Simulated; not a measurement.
# Cu2S4, PBE +U with spin-orbit coupling: a self-consistent calculation at fixed positions

Program: an electronic-structure code (development build), plane waves with its own PAW datasets. The cell is a known structure type with other elements put in, at an estimated volume. It was generated, and needn't be a real material.

## Input

Lengths are in Å, energies in eV and positions fractional. Keys for the starting density, mixing and convergence are left out.

```yaml
crystal:
  lattice:
    - [4.561405, 0.0, 0.0]
    - [0.0, 5.56786, 0.0]
    - [0.0, 0.0, 3.471977]
  atoms:
    - { symbol: Cu, position: [0.0, 0.0, 0.0] }
    - { symbol: Cu, position: [0.5, 0.5, 0.5] }
    - { symbol: S, position: [0.1999, 0.37804, 0.0] }
    - { symbol: S, position: [0.8001, 0.62196, 0.0] }
    - { symbol: S, position: [0.6999, 0.12196, 0.5] }
    - { symbol: S, position: [0.3001, 0.87804, 0.5] }
kpoints:
  mp_grid: { grid: [4, 3, 5], shift: [0.0, 0.5, 0.0] }
magnetization:
  noncollinear: true
  spin_orbit: true
scf:
  occupations: { method: fermi_dirac }
hamiltonian:
  pseudopotentials: { kind: paw_fr }
  xc: pbe
  hubbard:
    projectors: all-electron-ortho-atomic
    sites: [{ species: Cu, l: d, u_eff: 2.94 }]
basis:
  ecutwfc: 420
```

## Result

- Free energy: -16857.7767 eV per cell, -2809.6295 eV per atom (its zero depends on the PAW datasets)
- Energy extrapolated to zero smearing: -16857.7324 eV per cell
- Valence electrons: 62
- k-points at the start of the run: 18
- Spin: spinor wavefunctions, with every site's spin moment under 0.01 μB

Electrons near each atom are the smooth valence density's integral over a sphere (radii in Å: Cu 1.40, S 1.32). The spheres may overlap, only waves up to 11 Å⁻¹ are summed, and the values aren't ionic charges.

| Atom | Electrons |
|---|---|
| Cu 1 | 19.10 |
| Cu 2 | 19.10 |
| S 3 | 5.40 |
| S 4 | 5.40 |
| S 5 | 5.40 |
| S 6 | 5.40 |

Eigenvalues of the Hubbard occupation matrices (spin and orbital together):

- Cu 1 3d: 0.93 0.93 0.94 0.94 0.98 0.98 0.98 0.98 0.99 0.99
- Cu 2 3d: 0.93 0.93 0.94 0.94 0.98 0.98 0.98 0.98 0.99 0.99

Long-wave Fourier components of the smooth valence density, as its integral over the cell times exp(-iG·r), in electrons:

| h k l | d, Å | Re | Im |
|---|---|---|---|
| 1 1 0 | 3.529 | 28.2 | 0.00 |
| 1 -1 0 | 3.529 | 28.2 | 0.00 |
| 0 1 1 | 2.946 | 21.8 | 0.00 |
| 0 1 -1 | 2.946 | 21.8 | 0.00 |
| 0 2 0 | 2.784 | 28.5 | 0.00 |
| 1 0 1 | 2.763 | 30.7 | 0.00 |
| 1 0 -1 | 2.763 | 30.7 | 0.00 |
| 1 1 1 | 2.475 | -4.41 | 0.00 |
| 1 1 -1 | 2.475 | -4.41 | 0.00 |
| 1 -1 1 | 2.475 | 4.41 | 0.00 |
| 1 -1 -1 | 2.475 | 4.41 | 0.00 |
| 1 2 0 | 2.376 | 5.91 | 0.00 |
| 1 -2 0 | 2.376 | -5.91 | 0.00 |
| 2 0 0 | 2.281 | 20.4 | 0.00 |

This state isn't known to be the ground state.
